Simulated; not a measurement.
# Rh4Zr2, PBE: a self-consistent calculation at fixed positions

Program: an electronic-structure code (development build), plane waves with its own PAW datasets. The cell is a known structure type with other elements put in, then strained and with its atoms displaced. It was generated, and needn't be a real material.

## Input

Lengths are in Å, energies in eV and positions fractional. Keys for the starting density, mixing and convergence are left out.

```yaml
crystal:
  lattice:
    - [-0.013836, 3.532551, 3.48263]
    - [3.671124, 0.006581, 3.462214]
    - [3.711698, 3.552708, -0.033992]
  atoms:
    - { symbol: Rh, position: [0.589853, 0.642846, 0.633034] }
    - { symbol: Rh, position: [0.112548, 0.642637, 0.625551] }
    - { symbol: Rh, position: [0.636521, 0.60522, 0.144717] }
    - { symbol: Rh, position: [0.642304, 0.109066, 0.618408] }
    - { symbol: Zr, position: [0.017652, 0.972473, 0.03586] }
    - { symbol: Zr, position: [0.270148, 0.260006, 0.233384] }
kpoints:
  mp_grid: { grid: [4, 5, 4], shift: [0.5, 0.0, 0.0] }
magnetization:
  spin_polarized: false
scf:
  occupations: { method: fermi_dirac }
  lower_state_search: "off"
hamiltonian:
  pseudopotentials: { kind: paw }
  xc: pbe
basis:
  ecutwfc: 420
```

## Result

- Free energy: -33981.7557 eV per cell, -5663.6260 eV per atom (its zero depends on the PAW datasets)
- Energy extrapolated to zero smearing: -33981.6605 eV per cell
- Valence electrons: 92
- k-points at the start of the run: 40
- Spin: not polarised

Electrons near each atom are the smooth valence density's integral over a sphere (radii in Å: Rh 1.40, Zr 1.40). The spheres may overlap, only waves up to 11 Å⁻¹ are summed, and the values aren't ionic charges.

| Atom | Electrons |
|---|---|
| Rh 1 | 16.79 |
| Rh 2 | 16.80 |
| Rh 3 | 16.76 |
| Rh 4 | 16.79 |
| Zr 5 | 10.16 |
| Zr 6 | 10.16 |

Long-wave Fourier components of the smooth valence density, as its integral over the cell times exp(-iG·r), in electrons:

| h k l | d, Å | Re | Im |
|---|---|---|---|
| 0 0 1 | 4.161 | -11.1 | 7.89 |
| 1 0 0 | 4.130 | -11.1 | 9.89 |
| 1 1 1 | 4.109 | -11.3 | -10.7 |
| 0 1 0 | 4.100 | -9.25 | 13.7 |
| 0 1 1 | 3.698 | -5.20 | -0.56 |
| 1 0 1 | 3.539 | 2.30 | -2.24 |
| 1 1 0 | 3.489 | 2.54 | 1.82 |
| 1 1 2 | 2.566 | 9.33 | 0.33 |
| 1 0 -1 | 2.557 | 8.95 | -0.68 |
| 1 -1 0 | 2.548 | 8.88 | -0.27 |
| 1 2 1 | 2.519 | 9.17 | -2.21 |
| 0 1 -1 | 2.489 | 8.88 | -3.20 |
| 2 1 1 | 2.480 | 9.00 | -7.00 |
| 0 1 2 | 2.223 | 17.5 | 10.2 |

This state isn't known to be the ground state.
